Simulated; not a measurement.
# Ba3SnClF6TiK2, a composed functional +U: a self-consistent calculation at fixed positions

Program: an electronic-structure code (development build), plane waves with its own PAW datasets. The cell is a stack of two films. It was generated, and needn't be a real material.

## Input

Lengths are in Å, energies in eV and positions fractional. Keys for the starting density, mixing and convergence are left out.

```yaml
crystal:
  lattice:
    - [5.140518, -0.166982, -0.118238]
    - [0.184114, -5.571337, -0.015594]
    - [-0.263191, 0.031481, 11.781088]
  atoms:
    - { symbol: Ba, position: [0.353699, 0.212409, 0.39838] }
    - { symbol: Ba, position: [0.391619, 0.713199, 0.129667] }
    - { symbol: Ba, position: [0.896329, 0.267891, 0.121982] }
    - { symbol: Sn, position: [0.901341, 0.769838, 0.394238] }
    - { symbol: Cl, position: [0.398562, 0.221618, 0.139716] }
    - { symbol: F, position: [0.211042, 0.094866, 0.67103] }
    - { symbol: F, position: [0.194618, 0.583009, 0.657777] }
    - { symbol: F, position: [0.215201, 0.862789, 0.860386] }
    - { symbol: F, position: [0.709717, 0.085401, 0.903261] }
    - { symbol: F, position: [0.70194, 0.345762, 0.700788] }
    - { symbol: F, position: [0.740617, 0.609164, 0.910084] }
    - { symbol: Ti, position: [0.97213, 0.351756, 0.589821], spin: 1.0 }
    - { symbol: K, position: [0.651274, 0.859933, 0.713009] }
    - { symbol: K, position: [0.25925, 0.342529, 0.846207] }
kpoints:
  mp_grid: { grid: [4, 3, 2], shift: [0.0, 0.5, 0.0] }
magnetization:
  spin_polarized: true
scf:
  occupations: { method: fermi_dirac }
hamiltonian:
  pseudopotentials: { kind: paw }
  xc: { exchange: { rpw86: 0.56, rpbe: 0.44 }, correlation: pbe }
  hubbard:
    projectors: all-electron-ortho-atomic
    sites: [{ species: Ti, l: d, u_eff: 6.2 }]
basis:
  ecutwfc: 420
```

## Result

- Free energy: -35597.2639 eV per cell, -2542.6617 eV per atom (its zero depends on the PAW datasets)
- Energy extrapolated to zero smearing: -35597.1963 eV per cell
- Valence electrons: 123
- k-points at the start of the run: 14
- Spin: collinear
- Total spin moment of the cell: about 1.0 μB

Electrons near each atom are the smooth valence density's integral over a sphere (radii in Å: Ba 1.40, Sn 1.40, Cl 1.28, F 0.96, Ti 1.40, K 1.40). The spheres may overlap, only waves up to 11 Å⁻¹ are summed, and the values aren't ionic charges. The spin moments are the program's own, from other spheres that don't overlap.

| Atom | Electrons | Spin moment, μB |
|---|---|---|
| Ba 1 | 7.38 | 0.01 |
| Ba 2 | 7.41 | 0.00 |
| Ba 3 | 7.51 | 0.00 |
| Sn 4 | 12.18 | -0.03 |
| Cl 5 | 6.52 | 0.00 |
| F 6 | 6.69 | 0.00 |
| F 7 | 6.70 | -0.01 |
| F 8 | 6.59 | -0.04 |
| F 9 | 6.61 | -0.01 |
| F 10 | 6.69 | -0.01 |
| F 11 | 6.59 | -0.01 |
| Ti 12 | 10.89 | 0.72 |
| K 13 | 7.85 | 0.00 |
| K 14 | 7.86 | 0.00 |

Eigenvalues of the Hubbard occupation matrices (spin up; spin down):

- Ti 12 3d: 0.09 0.11 0.17 0.22 0.98; 0.06 0.07 0.09 0.14 0.16

Long-wave Fourier components of the smooth valence density, as its integral over the cell times exp(-iG·r), in electrons:

| h k l | d, Å | Re | Im |
|---|---|---|---|
| 0 0 1 | 11.772 | -0.62 | 21.4 |
| 0 0 2 | 5.886 | -9.27 | -2.88 |
| 0 1 0 | 5.562 | -2.45 | -8.87 |
| 1 0 0 | 5.128 | 7.23 | -1.20 |
| 0 1 -1 | 5.035 | -1.12 | 2.10 |
| 0 1 1 | 5.023 | 7.36 | -2.67 |
| 1 0 -1 | 4.781 | -16.2 | -0.52 |
| 1 0 1 | 4.626 | -15.2 | 3.46 |
| 0 1 -2 | 4.049 | 14.5 | -9.92 |
| 0 1 2 | 4.036 | -19.9 | 10.7 |
| 1 0 -2 | 3.956 | 15.5 | 6.31 |
| 0 0 3 | 3.924 | 2.75 | -5.75 |
| 1 1 0 | 3.899 | -12.5 | -0.44 |
| 1 0 2 | 3.783 | 0.17 | 5.89 |

This state isn't known to be the ground state.
